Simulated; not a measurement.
# Cd6Sc2, r2SCAN: a self-consistent calculation at fixed positions

Program: an electronic-structure code (development build), plane waves with its own PAW datasets. The cell is a known structure type with other elements put in, at an estimated volume. It was generated, and needn't be a real material.

## Input

Lengths are in Å, energies in eV and positions fractional. Keys for the starting density, mixing and convergence are left out.

```yaml
crystal:
  lattice:
    - [6.263188, 0.0, 0.0]
    - [-3.131594, 5.424084, 0.0]
    - [0.0, 0.0, 4.682886]
  atoms:
    - { symbol: Cd, position: [0.833, 0.666, 0.25] }
    - { symbol: Cd, position: [0.167, 0.833, 0.75] }
    - { symbol: Cd, position: [0.334, 0.167, 0.25] }
    - { symbol: Cd, position: [0.167, 0.334, 0.75] }
    - { symbol: Cd, position: [0.833, 0.167, 0.25] }
    - { symbol: Cd, position: [0.666, 0.833, 0.75] }
    - { symbol: Sc, position: [0.3333, 0.6667, 0.25] }
    - { symbol: Sc, position: [0.6666, 0.3333, 0.75] }
kpoints:
  mp_grid: { grid: [4, 4, 4], shift: [0.0, 0.0, 0.5] }
magnetization:
  spin_polarized: false
scf:
  occupations: { method: fermi_dirac }
  lower_state_search: "off"
hamiltonian:
  pseudopotentials: { kind: paw }
  xc: r2scan
basis:
  ecutwfc: 500
```

## Result

- Free energy: -53892.0989 eV per cell, -6736.5124 eV per atom (its zero depends on the PAW datasets)
- Energy extrapolated to zero smearing: -53892.0050 eV per cell
- Valence electrons: 142
- k-points at the start of the run: 14
- Spin: not polarised

Electrons near each atom are the smooth valence density's integral over a sphere (radii in Å: Cd 1.40, Sc 1.40). The spheres may overlap, only waves up to 11 Å⁻¹ are summed, and the values aren't ionic charges.

| Atom | Electrons |
|---|---|
| Cd 1 | 18.89 |
| Cd 2 | 18.89 |
| Cd 3 | 18.89 |
| Cd 4 | 18.89 |
| Cd 5 | 18.89 |
| Cd 6 | 18.89 |
| Sc 7 | 9.49 |
| Sc 8 | 9.49 |

Long-wave Fourier components of the smooth valence density, as its integral over the cell times exp(-iG·r), in electrons:

| h k l | d, Å | Re | Im |
|---|---|---|---|
| 0 1 0 | 5.424 | 8.22 | 0.00 |
| 1 0 0 | 5.424 | 8.21 | 0.00 |
| 1 -1 0 | 5.424 | 8.21 | 0.00 |
| 0 1 1 | 3.545 | -13.5 | 0.00 |
| 0 1 -1 | 3.545 | 13.5 | 0.00 |
| 1 0 1 | 3.545 | 13.5 | 0.00 |
| 1 0 -1 | 3.545 | -13.5 | 0.00 |
| 1 -1 1 | 3.545 | -13.5 | 0.00 |
| 1 -1 -1 | 3.545 | 13.5 | 0.00 |
| 1 1 0 | 3.132 | -14.9 | 0.00 |
| 1 -2 0 | 3.132 | -14.9 | 0.00 |
| 2 -1 0 | 3.132 | -14.9 | 0.01 |
| 0 2 0 | 2.712 | -43.2 | 0.00 |
| 2 0 0 | 2.712 | -43.2 | 0.00 |

This state isn't known to be the ground state.
